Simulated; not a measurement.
# KAg2Cs4Sb, PBE: a self-consistent calculation at fixed positions

Program: an electronic-structure code (development build), plane waves with its own PAW datasets. The cell is disordered. It was generated, and needn't be a real material.

## Input

Lengths are in Å, energies in eV and positions fractional. Keys for the starting density, mixing and convergence are left out.

```yaml
crystal:
  lattice:
    - [6.233957, 0.126851, 0.198334]
    - [0.288412, 7.29998, 0.939334]
    - [1.039031, -0.036732, 7.575101]
  atoms:
    - { symbol: K, position: [0.423954, 0.554237, 0.625536] }
    - { symbol: Ag, position: [0.659414, 0.837871, 0.327204] }
    - { symbol: Ag, position: [0.60622, 0.405017, 0.231236] }
    - { symbol: Cs, position: [0.978081, 0.296717, 0.513479] }
    - { symbol: Cs, position: [0.643912, 0.991426, 0.894255] }
    - { symbol: Cs, position: [0.098509, 0.278429, 0.002534] }
    - { symbol: Cs, position: [0.190299, 0.729233, 0.199214] }
    - { symbol: Sb, position: [0.905633, 0.729674, 0.604284] }
kpoints:
  mp_grid: { grid: [3, 3, 3], shift: [0.5, 0.0, 0.0] }
magnetization:
  spin_polarized: false
scf:
  occupations: { method: fermi_dirac }
  lower_state_search: "off"
hamiltonian:
  pseudopotentials: { kind: paw }
  xc: pbe
basis:
  ecutwfc: 420
```

## Result

- Free energy: -45884.5311 eV per cell, -5735.5664 eV per atom (its zero depends on the PAW datasets)
- Energy extrapolated to zero smearing: -45884.4592 eV per cell
- Valence electrons: 98
- k-points at the start of the run: 14
- Spin: not polarised

Electrons near each atom are the smooth valence density's integral over a sphere (radii in Å: K 1.40, Ag 1.40, Cs 1.40, Sb 1.40). The spheres may overlap, only waves up to 11 Å⁻¹ are summed, and the values aren't ionic charges.

| Atom | Electrons |
|---|---|
| K 1 | 7.89 |
| Ag 2 | 17.99 |
| Ag 3 | 17.96 |
| Cs 4 | 6.72 |
| Cs 5 | 6.72 |
| Cs 6 | 6.69 |
| Cs 7 | 6.72 |
| Sb 8 | 13.18 |

Long-wave Fourier components of the smooth valence density, as its integral over the cell times exp(-iG·r), in electrons:

| h k l | d, Å | Re | Im |
|---|---|---|---|
| 0 0 1 | 7.486 | -14.8 | -21.3 |
| 0 1 0 | 7.300 | -11.6 | 15.1 |
| 1 0 0 | 6.145 | -8.28 | 25.3 |
| 0 1 1 | 5.565 | 5.37 | -12.9 |
| 1 0 1 | 5.175 | 7.71 | 8.20 |
| 0 1 -1 | 4.942 | 5.52 | -21.2 |
| 1 1 0 | 4.804 | -4.92 | 6.19 |
| 1 -1 0 | 4.604 | 13.2 | 6.03 |
| 1 1 1 | 4.478 | -0.46 | -10.4 |
| 1 0 -1 | 4.414 | -16.3 | -28.1 |
| 1 -1 1 | 4.005 | -12.2 | -2.57 |
| 1 -1 -1 | 3.844 | -5.74 | 0.95 |
| 0 0 2 | 3.743 | -13.6 | -6.93 |
| 1 1 -1 | 3.714 | 12.5 | 4.43 |

This state isn't known to be the ground state.
